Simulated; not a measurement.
# Re4Co4B4, a composed functional: a self-consistent calculation at fixed positions

Program: an electronic-structure code (development build), plane waves with its own PAW datasets. The cell is strained, with displaced atoms. It was generated, and needn't be a real material.

## Input

Lengths are in Å, energies in eV and positions fractional. Keys for the starting density, mixing and convergence are left out.

```yaml
crystal:
  lattice:
    - [5.667166, -0.024188, 0.02159]
    - [-0.013794, 3.234634, -0.003507]
    - [0.025053, -0.007135, 6.560093]
  atoms:
    - { symbol: Re, position: [0.012797, 0.22978, 0.16699] }
    - { symbol: Re, position: [0.485572, 0.742206, 0.668515] }
    - { symbol: Re, position: [0.520598, 0.229455, 0.329519] }
    - { symbol: Re, position: [0.985664, 0.712706, 0.808383] }
    - { symbol: Co, position: [0.124008, 0.233049, 0.556717] }
    - { symbol: Co, position: [0.365698, 0.780097, 0.067058] }
    - { symbol: Co, position: [0.640888, 0.22446, 0.945557] }
    - { symbol: Co, position: [0.877408, 0.776453, 0.43163] }
    - { symbol: B, position: [0.763204, 0.261495, 0.601508] }
    - { symbol: B, position: [0.731668, 0.711891, 0.110639] }
    - { symbol: B, position: [0.274209, 0.24346, 0.889497] }
    - { symbol: B, position: [0.255772, 0.790575, 0.386549] }
kpoints:
  mp_grid: { grid: [3, 6, 3], shift: [0.0, 0.0, 0.0] }
magnetization:
  spin_polarized: false
scf:
  occupations: { method: fermi_dirac, width: 0.0108 }
  lower_state_search: "off"
hamiltonian:
  pseudopotentials: { kind: paw }
  xc: { exchange: { rpbe: 0.35, slater: 0.65 }, correlation: pbe }
basis:
  ecutwfc: 420
```

## Result

- Free energy: -63461.2974 eV per cell, -5288.4415 eV per atom (its zero depends on the PAW datasets)
- Energy extrapolated to zero smearing: -63461.2956 eV per cell
- Valence electrons: 140
- k-points at the start of the run: 28
- Spin: not polarised

Electrons near each atom are the smooth valence density's integral over a sphere (radii in Å: Re 1.40, Co 1.39, B 1.15). The spheres may overlap, only waves up to 11 Å⁻¹ are summed, and the values aren't ionic charges.

| Atom | Electrons |
|---|---|
| Re 1 | 13.93 |
| Re 2 | 13.92 |
| Re 3 | 14.07 |
| Re 4 | 13.88 |
| Co 5 | 17.93 |
| Co 6 | 17.84 |
| Co 7 | 17.80 |
| Co 8 | 17.93 |
| B 9 | 3.25 |
| B 10 | 3.21 |
| B 11 | 3.14 |
| B 12 | 3.32 |

Long-wave Fourier components of the smooth valence density, as its integral over the cell times exp(-iG·r), in electrons:

| h k l | d, Å | Re | Im |
|---|---|---|---|
| 0 0 1 | 6.560 | -1.39 | -1.60 |
| 1 0 0 | 5.667 | 1.57 | 0.93 |
| 1 0 1 | 4.305 | -17.2 | 1.69 |
| 1 0 -1 | 4.272 | -17.3 | -0.27 |
| 0 0 2 | 3.280 | 18.3 | -1.97 |
| 0 1 0 | 3.235 | 7.91 | -0.37 |
| 0 1 -1 | 2.904 | 6.07 | 3.41 |
| 0 1 1 | 2.899 | -5.97 | -5.77 |
| 1 0 2 | 2.848 | -23.1 | 0.69 |
| 2 0 0 | 2.833 | 21.9 | 0.13 |
| 1 0 -2 | 2.829 | 21.9 | -0.44 |
| 1 -1 0 | 2.820 | -3.61 | 0.10 |
| 1 1 0 | 2.799 | 0.00 | -1.24 |
| 2 0 1 | 2.608 | 7.87 | 0.37 |

This state isn't known to be the ground state.
